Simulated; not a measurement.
# Si2Zr2Te2Co4Ga4, PBE: a self-consistent calculation at fixed positions

Program: an electronic-structure code (development build), plane waves with its own PAW datasets. The cell is a stack of two films. It was generated, and needn't be a real material.

## Input

Lengths are in Å, energies in eV and positions fractional. Keys for the starting density, mixing and convergence are left out.

```yaml
crystal:
  lattice:
    - [3.214831, 0.007323, -0.017526]
    - [-0.007323, -3.226612, 0.009173]
    - [-0.114888, -0.060132, 21.511795]
  atoms:
    - { symbol: Si, position: [0.29292, 0.286586, 0.279949] }
    - { symbol: Si, position: [0.749798, 0.820765, 0.276876] }
    - { symbol: Zr, position: [0.771861, 0.283279, 0.413096] }
    - { symbol: Zr, position: [0.301164, 0.778049, 0.151258] }
    - { symbol: Te, position: [0.827361, 0.328115, 0.084563] }
    - { symbol: Te, position: [0.270972, 0.799283, 0.487867] }
    - { symbol: Co, position: [0.175401, 0.731445, 0.591325] }
    - { symbol: Co, position: [0.108879, 0.720416, 0.696782] }
    - { symbol: Co, position: [0.104259, 0.738986, 0.800226] }
    - { symbol: Co, position: [0.128775, 0.704817, 0.905214] }
    - { symbol: Ga, position: [0.598026, 0.234699, 0.650029] }
    - { symbol: Ga, position: [0.634161, 0.246026, 0.755492] }
    - { symbol: Ga, position: [0.588427, 0.203598, 0.85471] }
    - { symbol: Ga, position: [0.57919, 0.169799, 0.94793] }
kpoints:
  mp_grid: { grid: [6, 6, 1], shift: [0.5, 0.5, 0.0] }
magnetization:
  spin_polarized: false
scf:
  occupations: { method: cold, width: 0.145 }
  lower_state_search: "off"
hamiltonian:
  pseudopotentials: { kind: paw }
  xc: pbe
basis:
  ecutwfc: 420
```

## Result

- Free energy: -59229.8105 eV per cell, -4230.7008 eV per atom (its zero depends on the PAW datasets)
- Energy extrapolated to zero smearing: -59229.8086 eV per cell
- Valence electrons: 184
- k-points at the start of the run: 18
- Spin: not polarised

Electrons near each atom are the smooth valence density's integral over a sphere (radii in Å: Si 1.40, Zr 1.40, Te 1.40, Co 1.39, Ga 1.40). The spheres may overlap, only waves up to 11 Å⁻¹ are summed, and the values aren't ionic charges.

| Atom | Electrons |
|---|---|
| Si 1 | 3.88 |
| Si 2 | 3.90 |
| Zr 3 | 10.22 |
| Zr 4 | 10.40 |
| Te 5 | 14.54 |
| Te 6 | 14.56 |
| Co 7 | 16.87 |
| Co 8 | 17.14 |
| Co 9 | 17.24 |
| Co 10 | 17.11 |
| Ga 11 | 12.49 |
| Ga 12 | 12.83 |
| Ga 13 | 13.11 |
| Ga 14 | 12.57 |

Long-wave Fourier components of the smooth valence density, as its integral over the cell times exp(-iG·r), in electrons:

| h k l | d, Å | Re | Im |
|---|---|---|---|
| 0 0 1 | 21.511 | 5.70 | 55.6 |
| 0 0 2 | 10.755 | -5.86 | -0.62 |
| 0 0 3 | 7.170 | -15.0 | -5.35 |
| 0 0 4 | 5.378 | -21.1 | 12.5 |
| 0 0 5 | 4.302 | -18.1 | -3.20 |
| 0 0 6 | 3.585 | -17.9 | 20.1 |
| 0 1 0 | 3.227 | -1.69 | 16.1 |
| 1 0 0 | 3.215 | 6.99 | -16.3 |
| 0 1 1 | 3.193 | -14.9 | -16.5 |
| 0 1 -1 | 3.188 | 12.6 | -16.9 |
| 1 0 -1 | 3.184 | -14.8 | 9.47 |
| 1 0 1 | 3.174 | 9.82 | 20.4 |
| 0 1 2 | 3.095 | 10.5 | 3.62 |
| 1 0 -2 | 3.089 | 2.83 | 2.21 |

This state isn't known to be the ground state.
